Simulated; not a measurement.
# Mn2V2Re2, a composed functional: a self-consistent calculation at fixed positions

Program: an electronic-structure code (development build), plane waves with its own PAW datasets. The cell is a known structure type with other elements put in, then strained and with its atoms displaced. It was generated, and needn't be a real material.

## Input

Lengths are in Å, energies in eV and positions fractional. Keys for the starting density, mixing and convergence are left out.

```yaml
crystal:
  lattice:
    - [3.43683, -0.003842, 0.025695]
    - [-0.003842, 3.567146, -0.073932]
    - [0.044756, -0.128776, 6.166848]
  atoms:
    - { symbol: Mn, position: [0.028977, 0.489191, 0.357196] }
    - { symbol: Mn, position: [0.488605, 0.981403, 0.676529] }
    - { symbol: V, position: [0.973311, 0.012781, 0.976562] }
    - { symbol: V, position: [0.501756, 0.52452, 0.007237] }
    - { symbol: Re, position: [0.992367, 0.485726, 0.729826] }
    - { symbol: Re, position: [0.472715, 0.94312, 0.296926] }
kpoints:
  mp_grid: { grid: [3, 3, 2], shift: [0, 0, 0] }
magnetization:
  spin_polarized: false
scf:
  occupations: { method: fermi_dirac, width: 0.0392 }
hamiltonian:
  pseudopotentials: { kind: paw }
  xc: { preset: r2scan0, exx: 0.287 }
basis:
  ecutwfc: 500
```

## Result

The hybrid ran on the mesh above. Its free energy and density were then corrected to a 5×5×3 mesh, by adding the change that an r2SCAN run showed between the two meshes.

- Free energy: -35375.6705 eV per cell, -5895.9451 eV per atom (its zero depends on the PAW datasets)
- Valence electrons: 86
- k-points at the start of the run: 10
- Spin: not polarised

Electrons near each atom are the smooth valence density's integral over a sphere (radii in Å: Mn 1.40, V 1.40, Re 1.40). The spheres may overlap, only waves up to 11 Å⁻¹ are summed, and the values aren't ionic charges.

| Atom | Electrons |
|---|---|
| Mn 1 | 15.28 |
| Mn 2 | 15.32 |
| V 3 | 13.27 |
| V 4 | 13.31 |
| Re 5 | 14.48 |
| Re 6 | 14.19 |

Long-wave Fourier components of the smooth valence density, as its integral over the cell times exp(-iG·r), in electrons:

| h k l | d, Å | Re | Im |
|---|---|---|---|
| 0 0 1 | 6.162 | 3.10 | 3.19 |
| 0 1 0 | 3.565 | -0.58 | 3.84 |
| 1 0 0 | 3.437 | -0.15 | -2.38 |
| 0 1 -1 | 3.143 | -1.53 | -3.49 |
| 0 0 2 | 3.081 | -7.46 | 6.24 |
| 0 1 1 | 3.032 | 2.72 | 3.16 |
| 1 0 1 | 3.020 | -3.48 | 3.74 |
| 1 0 -1 | 2.983 | 2.12 | 3.17 |
| 1 -1 0 | 2.476 | -16.8 | 6.94 |
| 1 1 0 | 2.472 | -15.9 | -5.41 |
| 0 1 -2 | 2.381 | -2.73 | 7.07 |
| 1 -1 1 | 2.330 | 26.4 | -0.10 |
| 1 0 2 | 2.311 | 3.43 | 15.5 |
| 1 1 -1 | 2.309 | 24.1 | 1.68 |

This state isn't known to be the ground state.
